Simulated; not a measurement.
# Ti2O6Sm, PBE: a self-consistent calculation at fixed positions

Program: an electronic-structure code (development build), plane waves with its own PAW datasets. The cell is disordered. It was generated, and needn't be a real material.

## Input

Lengths are in Å, energies in eV and positions fractional. Keys for the starting density, mixing and convergence are left out.

```yaml
crystal:
  lattice:
    - [4.287119, 0.277816, 0.343549]
    - [-0.041958, 5.869373, -2.499892]
    - [1.083817, 1.663589, 4.521592]
  atoms:
    - { symbol: Ti, position: [0.178768, 0.646907, 0.464632] }
    - { symbol: Ti, position: [0.616463, 0.943133, 0.615779] }
    - { symbol: O, position: [0.102118, 0.088101, 0.651997] }
    - { symbol: O, position: [0.644812, 0.414183, 0.021506] }
    - { symbol: Sm, position: [0.112338, 0.202865, 0.156405] }
    - { symbol: O, position: [0.448211, 0.840956, 0.082118] }
    - { symbol: O, position: [0.990043, 0.357766, 0.721978] }
    - { symbol: O, position: [0.737057, 0.545905, 0.307618] }
    - { symbol: O, position: [0.501245, 0.442088, 0.679406] }
kpoints:
  mp_grid: { grid: [5, 3, 4], shift: [0.0, 0.0, 0.5] }
magnetization:
  spin_polarized: false
scf:
  occupations: { method: fermi_dirac }
  lower_state_search: "off"
hamiltonian:
  pseudopotentials: { kind: paw }
  xc: pbe
basis:
  ecutwfc: 420
```

## Result

- Free energy: -16633.7051 eV per cell, -1848.1895 eV per atom (its zero depends on the PAW datasets)
- Energy extrapolated to zero smearing: -16633.2408 eV per cell
- Valence electrons: 76
- k-points at the start of the run: 30
- Spin: not polarised

Electrons near each atom are the smooth valence density's integral over a sphere (radii in Å: Ti 1.40, O 0.95, Sm 1.40). The spheres may overlap, only waves up to 11 Å⁻¹ are summed, and the values aren't ionic charges.

| Atom | Electrons |
|---|---|
| Ti 1 | 10.54 |
| Ti 2 | 10.52 |
| O 3 | 5.50 |
| O 4 | 5.40 |
| Sm 5 | 13.61 |
| O 6 | 5.45 |
| O 7 | 5.44 |
| O 8 | 5.43 |
| O 9 | 5.33 |

Long-wave Fourier components of the smooth valence density, as its integral over the cell times exp(-iG·r), in electrons:

| h k l | d, Å | Re | Im |
|---|---|---|---|
| 0 1 0 | 6.367 | -3.72 | -6.71 |
| 0 0 1 | 4.682 | -7.74 | 0.30 |
| 1 0 0 | 4.090 | 1.28 | -4.60 |
| 0 1 -1 | 3.885 | -0.99 | -14.6 |
| 1 0 1 | 3.713 | -7.08 | -3.04 |
| 0 1 1 | 3.668 | 2.50 | -6.73 |
| 1 1 0 | 3.504 | -1.98 | -16.9 |
| 1 -1 0 | 3.381 | 1.35 | 9.00 |
| 1 -1 1 | 3.224 | 2.34 | -6.12 |
| 1 1 1 | 3.191 | -7.33 | -13.6 |
| 0 2 0 | 3.183 | 4.52 | 1.75 |
| 0 2 -1 | 2.709 | 2.34 | -1.83 |
| 1 0 -1 | 2.689 | 0.61 | 5.03 |
| 0 2 1 | 2.562 | -18.7 | 17.4 |

This state isn't known to be the ground state.
